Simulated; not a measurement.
# RbNbO3, PBE: a self-consistent calculation at fixed positions

Program: an electronic-structure code (development build), plane waves with its own PAW datasets. The cell is strained, with displaced atoms. It was generated, and needn't be a real material.

## Input

Lengths are in Å, energies in eV and positions fractional. Keys for the starting density, mixing and convergence are left out.

```yaml
crystal:
  lattice:
    - [-3.959497, 0.001048, -0.000842]
    - [0.001383, -2.891883, 2.910991]
    - [-0.000146, 2.890415, 2.909533]
  atoms:
    - { symbol: Rb, position: [0.98781, 0.999065, 0.994879] }
    - { symbol: Nb, position: [0.499511, 0.524755, 0.530437] }
    - { symbol: O, position: [0.999058, 0.462983, 0.459821] }
    - { symbol: O, position: [0.510318, 0.958857, 0.484708] }
    - { symbol: O, position: [0.487142, 0.504831, 0.958979] }
kpoints:
  mp_grid: { grid: [5, 5, 5], shift: [0.5, 0.5, 0.5] }
magnetization:
  spin_polarized: false
scf:
  occupations: { method: methfessel_paxton, width: 0.1986 }
  lower_state_search: "off"
hamiltonian:
  pseudopotentials: { kind: paw }
  xc: pbe
basis:
  ecutwfc: 420
```

## Result

- Free energy: -9526.4471 eV per cell, -1905.2894 eV per atom (its zero depends on the PAW datasets)
- Energy extrapolated to zero smearing: -9526.4471 eV per cell
- Valence electrons: 40
- k-points at the start of the run: 63
- Spin: not polarised

Electrons near each atom are the smooth valence density's integral over a sphere (radii in Å: Rb 1.40, Nb 1.40, O 0.95). The spheres may overlap, only waves up to 11 Å⁻¹ are summed, and the values aren't ionic charges.

| Atom | Electrons |
|---|---|
| Rb 1 | 7.58 |
| Nb 2 | 12.45 |
| O 3 | 5.75 |
| O 4 | 5.79 |
| O 5 | 5.82 |

Long-wave Fourier components of the smooth valence density, as the integral over the cell of the density times exp(-iG·r), in electrons:

| h k l | d, Å | Re | Im |
|---|---|---|---|
| 0 1 0 | 4.103 | -8.05 | 1.71 |
| 0 0 1 | 4.101 | -7.97 | 1.40 |
| 1 0 0 | 3.959 | -7.93 | 0.35 |
| 0 1 1 | 2.910 | 5.53 | -2.60 |
| 0 1 -1 | 2.891 | 6.19 | 0.57 |
| 1 -1 0 | 2.850 | 6.03 | 4.18 |
| 1 0 1 | 2.849 | 6.06 | -3.24 |
| 1 0 -1 | 2.848 | 5.82 | 2.58 |
| 1 1 0 | 2.848 | 5.91 | -2.35 |
| 1 -1 -1 | 2.345 | 8.45 | -5.41 |
| 1 1 1 | 2.345 | 8.42 | 5.98 |
| 1 -1 1 | 2.336 | 8.52 | 1.04 |
| 1 1 -1 | 2.334 | 8.79 | -0.50 |
| 0 2 0 | 2.052 | 14.4 | 1.66 |

This state isn't known to be the ground state.
